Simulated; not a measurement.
# K4HgP2, PBE: a self-consistent calculation at fixed positions

Program: an electronic-structure code (development build), plane waves with its own PAW datasets. The cell matches entry 7222949 of the Crystallography Open Database, at 1.009 times its volume per atom.

## Input

Lengths are in Å, energies in eV and positions fractional. Keys for the starting density, mixing and convergence are left out.

```yaml
crystal:
  lattice:
    - [2.844192, 4.926285, 0.0]
    - [-2.844192, 4.926285, 0.0]
    - [0.0, -3.284186, 9.019895]
  atoms:
    - { symbol: K, position: [0.3891, 0.3891, 0.1673] }
    - { symbol: K, position: [0.6109, 0.6109, 0.8327] }
    - { symbol: Hg, position: [0.0, 0.0, 0.0] }
    - { symbol: P, position: [0.0883, 0.0883, 0.2649] }
    - { symbol: P, position: [0.9117, 0.9117, 0.7351] }
    - { symbol: K, position: [0.208, 0.208, 0.624] }
    - { symbol: K, position: [0.792, 0.792, 0.376] }
kpoints:
  mp_grid: { grid: [4, 4, 2], shift: [0.0, 0.0, 0.5] }
magnetization:
  spin_polarized: false
scf:
  occupations: { method: fermi_dirac, width: 0.0109 }
  lower_state_search: "off"
hamiltonian:
  pseudopotentials: { kind: paw }
  xc: pbe
basis:
  ecutwfc: 420
```

## Result

- Free energy: -21478.6975 eV per cell, -3068.3854 eV per atom (its zero depends on the PAW datasets)
- Energy extrapolated to zero smearing: -21478.6975 eV per cell
- Valence electrons: 66
- k-points at the start of the run: 10
- Spin: not polarised

Electrons near each atom are the smooth valence density's integral over a sphere (radii in Å: K 1.40, Hg 1.40, P 1.39). The spheres may overlap, only waves up to 11 Å⁻¹ are summed, and the values aren't ionic charges.

| Atom | Electrons |
|---|---|
| K 1 | 7.83 |
| K 2 | 7.83 |
| Hg 3 | 18.75 |
| P 4 | 4.40 |
| P 5 | 4.40 |
| K 6 | 7.84 |
| K 7 | 7.84 |

Long-wave Fourier components of the smooth valence density, as its integral over the cell times exp(-iG·r), in electrons:

| h k l | d, Å | Re | Im |
|---|---|---|---|
| 0 0 1 | 9.020 | 14.4 | 0.00 |
| 1 1 -1 | 4.847 | 15.8 | 0.00 |
| 0 1 0 | 4.847 | 15.8 | 0.00 |
| 1 0 0 | 4.847 | 15.8 | 0.00 |
| 1 1 0 | 4.629 | 10.0 | 0.00 |
| 0 1 -1 | 4.629 | 10.0 | 0.00 |
| 1 0 -1 | 4.629 | 10.0 | 0.00 |
| 0 0 2 | 4.510 | 2.37 | 0.00 |
| 1 1 -2 | 3.982 | 5.90 | 0.00 |
| 0 1 1 | 3.982 | 5.90 | 0.00 |
| 1 0 1 | 3.982 | 5.90 | 0.00 |
| 1 1 1 | 3.643 | 31.9 | 0.00 |
| 0 1 -2 | 3.643 | 31.9 | 0.00 |
| 1 0 -2 | 3.643 | 31.9 | 0.00 |

This state isn't known to be the ground state.
